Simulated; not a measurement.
# Ta2F6, a composed functional: a self-consistent calculation at fixed positions

Program: an electronic-structure code (development build), plane waves with its own PAW datasets. The cell is strained, with displaced atoms. It was generated, and needn't be a real material.

## Input

Lengths are in Å, energies in eV and positions fractional. Keys for the starting density, mixing and convergence are left out.

```yaml
crystal:
  lattice:
    - [7.417919, 0.029241, -0.215441]
    - [0.014621, 3.94867, 0.104936]
    - [-0.10772, 0.104936, 3.813112]
  atoms:
    - { symbol: Ta, position: [0.994418, 0.000918, 0.006527] }
    - { symbol: Ta, position: [0.499711, 0.997648, 0.003979] }
    - { symbol: F, position: [0.252985, 0.997626, 0.001695] }
    - { symbol: F, position: [0.754392, 0.999127, 0.003083] }
    - { symbol: F, position: [0.00131, 0.497364, 0.998539] }
    - { symbol: F, position: [0.50296, 0.495675, 0.014228] }
    - { symbol: F, position: [0.997096, 0.002661, 0.4907] }
    - { symbol: F, position: [0.498955, 0.004418, 0.489293] }
kpoints:
  mp_grid: { grid: [3, 5, 5], shift: [0.5, 0.0, 0.5] }
magnetization:
  spin_polarized: false
scf:
  occupations: { method: fermi_dirac }
  lower_state_search: "off"
hamiltonian:
  pseudopotentials: { kind: paw }
  xc: { exchange: { slater: 0.64, rpw86: 0.36 }, correlation: pbe }
basis:
  ecutwfc: 420
```

## Result

- Free energy: -24261.3235 eV per cell, -3032.6654 eV per atom (its zero depends on the PAW datasets)
- Energy extrapolated to zero smearing: -24261.2332 eV per cell
- Valence electrons: 68
- k-points at the start of the run: 38
- Spin: not polarised

Electrons near each atom are the smooth valence density's integral over a sphere (radii in Å: Ta 1.40, F 0.96). The spheres may overlap, only waves up to 11 Å⁻¹ are summed, and the values aren't ionic charges.

| Atom | Electrons |
|---|---|
| Ta 1 | 12.77 |
| Ta 2 | 12.68 |
| F 3 | 6.90 |
| F 4 | 6.95 |
| F 5 | 6.79 |
| F 6 | 6.79 |
| F 7 | 6.86 |
| F 8 | 6.86 |

Long-wave Fourier components of the smooth valence density, as its integral over the cell times exp(-iG·r), in electrons:

| h k l | d, Å | Re | Im |
|---|---|---|---|
| 1 0 0 | 7.409 | 0.05 | 0.51 |
| 0 1 0 | 3.944 | 28.9 | -0.34 |
| 0 0 1 | 3.804 | 28.4 | -1.95 |
| 2 0 0 | 3.704 | 28.0 | 1.11 |
| 1 1 0 | 3.496 | 0.10 | 0.22 |
| 1 -1 0 | 3.467 | -0.02 | 0.28 |
| 1 0 -1 | 3.466 | -0.01 | -0.27 |
| 1 0 1 | 3.308 | 0.13 | 0.71 |
| 0 1 1 | 2.816 | 1.91 | -0.64 |
| 2 0 -1 | 2.734 | 1.61 | 1.68 |
| 2 1 0 | 2.714 | 1.52 | 0.94 |
| 2 -1 0 | 2.687 | 1.41 | 1.93 |
| 0 1 -1 | 2.667 | 1.37 | 0.93 |
| 1 -1 -1 | 2.664 | -0.07 | 0.75 |

This state isn't known to be the ground state.
